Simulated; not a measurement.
# Nb2P2, BLYP: a self-consistent calculation at fixed positions

Program: an electronic-structure code (development build), plane waves with its own PAW datasets. The cell is strained, with displaced atoms. It was generated, and needn't be a real material.

## Input

Lengths are in Å, energies in eV and positions fractional. Keys for the starting density, mixing and convergence are left out.

```yaml
crystal:
  lattice:
    - [0.041885, 3.4658, 0.061234]
    - [3.367039, 0.041885, 0.03835]
    - [1.638834, 1.649055, -5.746305]
  atoms:
    - { symbol: Nb, position: [0.03096, 0.034119, 0.009841] }
    - { symbol: Nb, position: [0.788791, 0.227018, 0.463031] }
    - { symbol: P, position: [0.467583, 0.52624, 0.997297] }
    - { symbol: P, position: [0.25269, 0.758664, 0.527849] }
kpoints:
  mp_grid: { grid: [5, 6, 3], shift: [0.5, 0.0, 0.0] }
magnetization:
  spin_polarized: true
  magnetic_field: -26.8
scf:
  occupations: { method: fermi_dirac, width: 0.015 }
hamiltonian:
  pseudopotentials: { kind: paw }
  xc: blyp
basis:
  ecutwfc: 420
```

## Result

- Free energy: -10649.7446 eV per cell, -2662.4362 eV per atom (its zero depends on the PAW datasets)
- Energy extrapolated to zero smearing: -10649.7437 eV per cell
- Valence electrons: 36
- k-points at the start of the run: 46
- Spin: collinear, with every site's spin moment under 0.01 μB

Electrons near each atom are the smooth valence density's integral over a sphere (radii in Å: Nb 1.40, P 1.39). The spheres may overlap, only waves up to 11 Å⁻¹ are summed, and the values aren't ionic charges.

| Atom | Electrons |
|---|---|
| Nb 1 | 11.69 |
| Nb 2 | 11.61 |
| P 3 | 5.14 |
| P 4 | 5.01 |

Long-wave Fourier components of the smooth valence density, as its integral over the cell times exp(-iG·r), in electrons:

| h k l | d, Å | Re | Im |
|---|---|---|---|
| 0 0 1 | 5.792 | 0.32 | -2.43 |
| 1 0 0 | 3.351 | 7.11 | 3.18 |
| 1 0 1 | 3.287 | 5.43 | -7.83 |
| 0 1 0 | 3.251 | 6.43 | -6.45 |
| 0 1 1 | 3.213 | 1.74 | 3.05 |
| 0 0 2 | 2.896 | 15.7 | 1.60 |
| 1 0 -1 | 2.625 | 1.57 | -4.90 |
| 0 1 -1 | 2.565 | 4.89 | 3.75 |
| 1 0 2 | 2.534 | 2.44 | 2.15 |
| 0 1 2 | 2.510 | 7.53 | -5.02 |
| 1 1 1 | 2.443 | -0.48 | -2.75 |
| 1 -1 0 | 2.385 | 0.34 | 2.29 |
| 1 1 0 | 2.285 | 10.5 | -2.37 |
| 1 1 2 | 2.219 | 9.29 | -0.90 |

This state isn't known to be the ground state.
